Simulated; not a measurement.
# Ga2Co2, PBE: a self-consistent calculation at fixed positions

Program: an electronic-structure code (development build), plane waves with its own PAW datasets. The cell is a known structure type with other elements put in, at an estimated volume, with no exact symmetry. It was generated, and needn't be a real material.

## Input

Lengths are in Å, energies in eV and positions fractional. Keys for the starting density, mixing and convergence are left out.

```yaml
crystal:
  lattice:
    - [3.416477, -0.00554, -0.000858]
    - [-1.713036, 2.974847, 0.006542]
    - [-0.001137, 0.009361, 4.518978]
  atoms:
    - { symbol: Ga, position: [0.292698, 0.672567, 0.230925] }
    - { symbol: Ga, position: [0.602956, 0.298914, 0.805417] }
    - { symbol: Co, position: [0.005173, 0.983468, 0.979364], spin: 2.64, spin_axis: [0.0, 0.0, 1.0] }
    - { symbol: Co, position: [0.018283, 0.014983, 0.490617], spin: 2.64, spin_axis: [0.98438, 0.0, -0.17603] }
kpoints:
  mp_grid: { grid: [6, 6, 4], shift: [0.0, 0.5, 0.5] }
magnetization:
  noncollinear: true
  spin_orbit: false
scf:
  occupations: { method: fermi_dirac, width: 0.0378 }
hamiltonian:
  pseudopotentials: { kind: paw }
  xc: pbe
basis:
  ecutwfc: 420
```

## Result

The moments were held by a constraint that the input above leaves out: spin_locking {"lock_directions": true}.

- Free energy: -17815.0973 eV per cell, -4453.7743 eV per atom (its zero depends on the PAW datasets)
- Energy extrapolated to zero smearing: -17815.0874 eV per cell
- Valence electrons: 60
- k-points at the start of the run: 72
- Spin: spinor wavefunctions
- Total spin moment of the cell: about (0.7, 0.0, -0.1) μB

Electrons near each atom are the smooth valence density's integral over a sphere (radii in Å: Ga 1.40, Co 1.39). The spheres may overlap, only waves up to 11 Å⁻¹ are summed, and the values aren't ionic charges. The spin moments are the program's own, under a smooth weight round each atom that overlaps its neighbours', so an atom can show some of a neighbour's spin and they needn't add up to the total.

| Atom | Electrons | Spin moment (x, y, z), μB |
|---|---|---|
| Ga 1 | 12.93 | 0.01, 0.00, 0.00 |
| Ga 2 | 13.27 | 0.01, 0.00, 0.00 |
| Co 3 | 18.12 | 0.01, 0.00, 0.00 |
| Co 4 | 17.35 | 0.73, 0.00, -0.13 |

Long-wave Fourier components of the smooth valence density, as its integral over the cell times exp(-iG·r), in electrons:

| h k l | d, Å | Re | Im |
|---|---|---|---|
| 0 0 1 | 4.519 | 4.93 | 0.47 |
| 0 1 0 | 2.972 | 18.1 | -0.51 |
| 1 -1 0 | 2.966 | 15.5 | -4.38 |
| 1 0 0 | 2.958 | 15.5 | -5.20 |
| 0 1 1 | 2.488 | 12.8 | 2.70 |
| 1 -1 -1 | 2.483 | -14.6 | -7.38 |
| 0 1 -1 | 2.478 | -15.4 | -1.81 |
| 1 -1 1 | 2.477 | 11.1 | 0.85 |
| 1 0 1 | 2.477 | -14.7 | -1.49 |
| 1 0 -1 | 2.473 | 9.88 | 4.80 |
| 0 0 2 | 2.260 | 7.44 | 7.07 |
| 0 1 2 | 1.802 | 26.4 | 1.94 |
| 1 -1 -2 | 1.800 | 17.8 | -3.96 |
| 1 0 2 | 1.797 | 18.7 | 2.13 |
